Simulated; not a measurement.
# H, a composed functional: a self-consistent calculation at fixed positions

Program: an electronic-structure code (development build), plane waves with its own PAW datasets. The system is an isolated atom, molecule or cluster in a periodic box.

## Input

Lengths are in Å, energies in eV and positions fractional. Keys for the starting density, mixing and convergence are left out.

```yaml
crystal:
  lattice:
    - [9.985399, 0.0, 0.0]
    - [0.0, 9.843792, 0.0]
    - [0.0, 0.0, 9.155022]
  atoms:
    - { symbol: H, position: [0.91692, 0.685138, 0.681671] }
kpoints:
  mp_grid: { grid: [1, 1, 1], shift: [0.0, 0.0, 0.0] }
magnetization:
  spin_polarized: false
scf:
  occupations: { method: fermi_dirac }
  lower_state_search: "off"
hamiltonian:
  pseudopotentials: { kind: paw }
  xc: { exchange: r2scan, correlation: pbe }
basis:
  ecutwfc: 500
```

## Result

- Free energy: -12.4270 eV per cell, -12.4270 eV per atom (its zero depends on the PAW datasets)
- Energy extrapolated to zero smearing: -12.3577 eV per cell
- Valence electrons: 1
- k-points at the start of the run: 1
- Spin: not polarised

Electrons near each atom are the smooth valence density's integral over a sphere (radii in Å: H 0.66). The spheres may overlap, only waves up to 11 Å⁻¹ are summed, and the values aren't ionic charges.

| Atom | Electrons |
|---|---|
| H 1 | 0.41 |

Long-wave Fourier components of the smooth valence density, as its integral over the cell times exp(-iG·r), in electrons:

| h k l | d, Å | Re | Im |
|---|---|---|---|
| 1 0 0 | 9.985 | 0.81 | 0.47 |
| 0 1 0 | 9.844 | -0.37 | 0.86 |
| 0 0 1 | 9.155 | -0.39 | 0.84 |
| 1 1 0 | 7.010 | -0.70 | 0.53 |
| 1 -1 0 | 7.010 | 0.10 | -0.87 |
| 1 0 1 | 6.748 | -0.71 | 0.51 |
| 1 0 -1 | 6.748 | 0.08 | -0.87 |
| 0 1 1 | 6.704 | -0.58 | -0.65 |
| 0 1 -1 | 6.704 | 0.87 | -0.02 |
| 1 1 1 | 5.566 | -0.17 | -0.80 |
| 1 1 -1 | 5.566 | 0.72 | 0.39 |
| 1 -1 1 | 5.566 | 0.70 | 0.42 |
| 1 -1 -1 | 5.566 | -0.78 | 0.25 |
| 2 0 0 | 4.993 | 0.39 | 0.68 |

This state isn't known to be the ground state.
